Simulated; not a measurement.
# Sn2S2Na4, r2SCAN: a self-consistent calculation at fixed positions

Program: an electronic-structure code (development build), plane waves with its own PAW datasets. The cell is a known structure type with other elements put in, at an estimated volume. It was generated, and needn't be a real material.

## Input

Lengths are in Å, energies in eV and positions fractional. Keys for the starting density, mixing and convergence are left out.

```yaml
crystal:
  lattice:
    - [4.918351, 3.970016, 0.0]
    - [4.918351, -3.970016, 0.0]
    - [0.0, 0.0, -5.885841]
  atoms:
    - { symbol: Sn, position: [0.76858, 0.23142, 0.75] }
    - { symbol: Sn, position: [0.23142, 0.76858, 0.25] }
    - { symbol: S, position: [0.5, 0.5, 0.0] }
    - { symbol: S, position: [0.5, 0.5, 0.5] }
    - { symbol: Na, position: [0.31534, 0.03424, 0.75] }
    - { symbol: Na, position: [0.68466, 0.96576, 0.25] }
    - { symbol: Na, position: [0.03424, 0.31534, 0.25] }
    - { symbol: Na, position: [0.96576, 0.68466, 0.75] }
kpoints:
  mp_grid: { grid: [3, 3, 3], shift: [0.0, 0.0, 0.0] }
magnetization:
  spin_polarized: false
scf:
  occupations: { method: tetrahedron }
  lower_state_search: "off"
hamiltonian:
  pseudopotentials: { kind: paw }
  xc: r2scan
basis:
  ecutwfc: 500
```

## Result

- Free energy: -19844.8724 eV per cell, -2480.6091 eV per atom (its zero depends on the PAW datasets)
- Valence electrons: 76
- k-points at the start of the run: 8
- Spin: not polarised

Electrons near each atom are the smooth valence density's integral over a sphere (radii in Å: Sn 1.40, S 1.32, Na 1.40). The spheres may overlap, only waves up to 11 Å⁻¹ are summed, and the values aren't ionic charges.

| Atom | Electrons |
|---|---|
| Sn 1 | 12.20 |
| Sn 2 | 12.20 |
| S 3 | 5.20 |
| S 4 | 5.20 |
| Na 5 | 8.17 |
| Na 6 | 8.17 |
| Na 7 | 8.17 |
| Na 8 | 8.17 |

Long-wave Fourier components of the smooth valence density, as its integral over the cell times exp(-iG·r), in electrons:

| h k l | d, Å | Re | Im |
|---|---|---|---|
| 0 1 0 | 6.178 | 2.15 | 0.00 |
| 1 0 0 | 6.178 | 2.15 | 0.00 |
| 1 1 0 | 4.918 | 13.0 | 0.00 |
| 0 1 1 | 4.262 | 10.2 | 0.00 |
| 0 1 -1 | 4.262 | -10.2 | 0.00 |
| 1 0 1 | 4.262 | -10.2 | 0.00 |
| 1 0 -1 | 4.262 | 10.2 | 0.00 |
| 1 -1 0 | 3.970 | -17.4 | 0.00 |
| 1 -1 1 | 3.291 | 22.5 | 0.00 |
| 1 -1 -1 | 3.291 | -22.5 | 0.00 |
| 0 2 0 | 3.089 | -7.53 | 0.00 |
| 2 0 0 | 3.089 | -7.53 | 0.00 |
| 1 2 0 | 3.031 | -20.0 | 0.00 |
| 2 1 0 | 3.031 | -20.0 | 0.00 |

This state isn't known to be the ground state.
